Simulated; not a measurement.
# Y3Ga3Mg3, r2SCAN: a self-consistent calculation at fixed positions

Program: an electronic-structure code (development build), plane waves with its own PAW datasets. The cell is a slab in vacuum. It was generated, and needn't be a real material.

## Input

Lengths are in Å, energies in eV and positions fractional. Keys for the starting density, mixing and convergence are left out.

```yaml
crystal:
  lattice:
    - [7.083598, 0.0, 0.0]
    - [-0.000411, 4.47472, 0.0]
    - [0.0, 0.0, 18.433115]
  atoms:
    - { symbol: "Y", position: [0.466057, 0.509811, 0.022636] }
    - { symbol: "Y", position: [0.498546, 0.456598, 0.320529] }
    - { symbol: "Y", position: [0.805371, 0.47242, 0.178584] }
    - { symbol: Ga, position: [0.762669, 0.927291, 0.279337] }
    - { symbol: Ga, position: [0.738977, 0.012068, 0.050387] }
    - { symbol: Ga, position: [0.265835, 0.438609, 0.165303] }
    - { symbol: Mg, position: [0.169234, 0.984501, 0.258236] }
    - { symbol: Mg, position: [0.131621, 0.972032, 0.095081] }
    - { symbol: Mg, position: [0.493529, 0.004754, 0.168605] }
kpoints:
  mp_grid: { grid: [3, 4, 1], shift: [0.5, 0.0, 0.0] }
magnetization:
  spin_polarized: false
scf:
  occupations: { method: fermi_dirac }
  lower_state_search: "off"
hamiltonian:
  pseudopotentials: { kind: paw }
  xc: r2scan
basis:
  ecutwfc: 500
```

## Result

- Free energy: -28727.8845 eV per cell, -3191.9872 eV per atom (its zero depends on the PAW datasets)
- Energy extrapolated to zero smearing: -28727.7360 eV per cell
- Valence electrons: 102
- k-points at the start of the run: 7
- Spin: not polarised

Electrons near each atom are the smooth valence density's integral over a sphere (radii in Å: Y 1.40, Ga 1.40, Mg 1.40). The spheres may overlap, only waves up to 11 Å⁻¹ are summed, and the values aren't ionic charges.

| Atom | Electrons |
|---|---|
| Y 1 | 8.73 |
| Y 2 | 8.73 |
| Y 3 | 8.83 |
| Ga 4 | 12.06 |
| Ga 5 | 11.93 |
| Ga 6 | 12.16 |
| Mg 7 | 8.87 |
| Mg 8 | 8.90 |
| Mg 9 | 9.10 |

Long-wave Fourier components of the smooth valence density, as its integral over the cell times exp(-iG·r), in electrons:

| h k l | d, Å | Re | Im |
|---|---|---|---|
| 0 0 1 | 18.433 | 39.6 | -72.7 |
| 0 0 2 | 9.217 | -21.6 | -32.7 |
| 1 0 0 | 7.084 | -14.5 | 3.92 |
| 1 0 1 | 6.612 | -4.18 | 6.89 |
| 1 0 -1 | 6.612 | -5.34 | -7.34 |
| 0 0 3 | 6.144 | -0.29 | 1.04 |
| 1 0 2 | 5.616 | -9.91 | 1.10 |
| 1 0 -2 | 5.616 | 4.70 | 4.96 |
| 1 0 3 | 4.641 | -9.62 | 16.7 |
| 1 0 -3 | 4.641 | -5.98 | 14.0 |
| 0 0 4 | 4.608 | 7.17 | -12.9 |
| 0 1 0 | 4.475 | 13.7 | -0.91 |
| 0 1 1 | 4.348 | 5.81 | -12.3 |
| 0 1 -1 | 4.348 | 6.80 | 8.16 |

This state isn't known to be the ground state.
